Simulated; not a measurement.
# S4Li2Cu2, r2SCAN +U: a self-consistent calculation at fixed positions

Program: an electronic-structure code (development build), plane waves with its own PAW datasets. The cell is a known structure type with other elements put in, at an estimated volume. It was generated, and needn't be a real material.

## Input

Lengths are in Å, energies in eV and positions fractional. Keys for the starting density, mixing and convergence are left out.

```yaml
crystal:
  lattice:
    - [1.6316876, 2.8261648, 0.0]
    - [-1.6316876, 2.8261648, 0.0]
    - [0.0, 0.0, 12.63810574]
  atoms:
    - { symbol: S, position: [0.3333, 0.3334, 0.128], spin: 0.0 }
    - { symbol: S, position: [0.6666, 0.6667, 0.628], spin: 0.0 }
    - { symbol: S, position: [0.3333, 0.3334, 0.372], spin: 0.0 }
    - { symbol: S, position: [0.6667, 0.6667, 0.872], spin: 0.0 }
    - { symbol: Li, position: [0.0, 0.0, 0.0], spin: 0.0 }
    - { symbol: Li, position: [0.0, 0.0, 0.5], spin: 0.0 }
    - { symbol: Cu, position: [0.0, 0.0, 0.25], spin: 1.0 }
    - { symbol: Cu, position: [0.0, 0.0, 0.75], spin: 1.0 }
kpoints:
  mp_grid: { grid: [6, 6, 2], shift: [0.0, 0.0, 0.0] }
magnetization:
  spin_polarized: true
scf:
  occupations: { method: fermi_dirac }
hamiltonian:
  pseudopotentials: { kind: paw }
  xc: r2scan
  hubbard:
    projectors: all-electron-ortho-atomic
    sites: [{ species: Cu, l: d, u_eff: 4.34 }]
basis:
  ecutwfc: 500
```

## Result

- Free energy: -17297.4063 eV per cell, -2162.1758 eV per atom (its zero depends on the PAW datasets)
- Energy extrapolated to zero smearing: -17297.3128 eV per cell
- Valence electrons: 68
- k-points at the start of the run: 26
- Spin: collinear
- Total spin moment of the cell: about 1.1 μB

Electrons near each atom are the smooth valence density's integral over a sphere (radii in Å: S 1.32, Li 1.40, Cu 1.40). The spheres may overlap, only waves up to 11 Å⁻¹ are summed, and the values aren't ionic charges. The spin moments are the program's own, from other spheres that don't overlap.

| Atom | Electrons | Spin moment, μB |
|---|---|---|
| S 1 | 5.29 | 0.15 |
| S 2 | 5.29 | 0.15 |
| S 3 | 5.29 | 0.15 |
| S 4 | 5.29 | 0.15 |
| Li 5 | 3.01 | 0.01 |
| Li 6 | 3.01 | 0.01 |
| Cu 7 | 18.67 | 0.13 |
| Cu 8 | 18.67 | 0.13 |

Long-wave Fourier components of the smooth valence density, as its integral over the cell times exp(-iG·r), in electrons:

| h k l | d, Å | Re | Im |
|---|---|---|---|
| 0 0 2 | 6.319 | -31.0 | 0.00 |
| 0 0 4 | 3.159 | 22.3 | 0.00 |
| 0 1 0 | 2.826 | 27.3 | 0.00 |
| 1 0 0 | 2.826 | 27.3 | 0.00 |
| 1 1 0 | 2.826 | 27.3 | 0.00 |
| 0 1 1 | 2.758 | -5.53 | 0.00 |
| 0 1 -1 | 2.758 | 5.53 | 0.00 |
| 1 0 1 | 2.758 | -5.53 | 0.00 |
| 1 0 -1 | 2.758 | 5.53 | 0.00 |
| 1 1 1 | 2.758 | 5.53 | 0.00 |
| 1 1 -1 | 2.758 | -5.53 | 0.00 |
| 0 1 2 | 2.580 | -23.5 | 0.00 |
| 0 1 -2 | 2.580 | -23.5 | 0.00 |
| 1 0 2 | 2.580 | -23.5 | 0.00 |

This state isn't known to be the ground state.
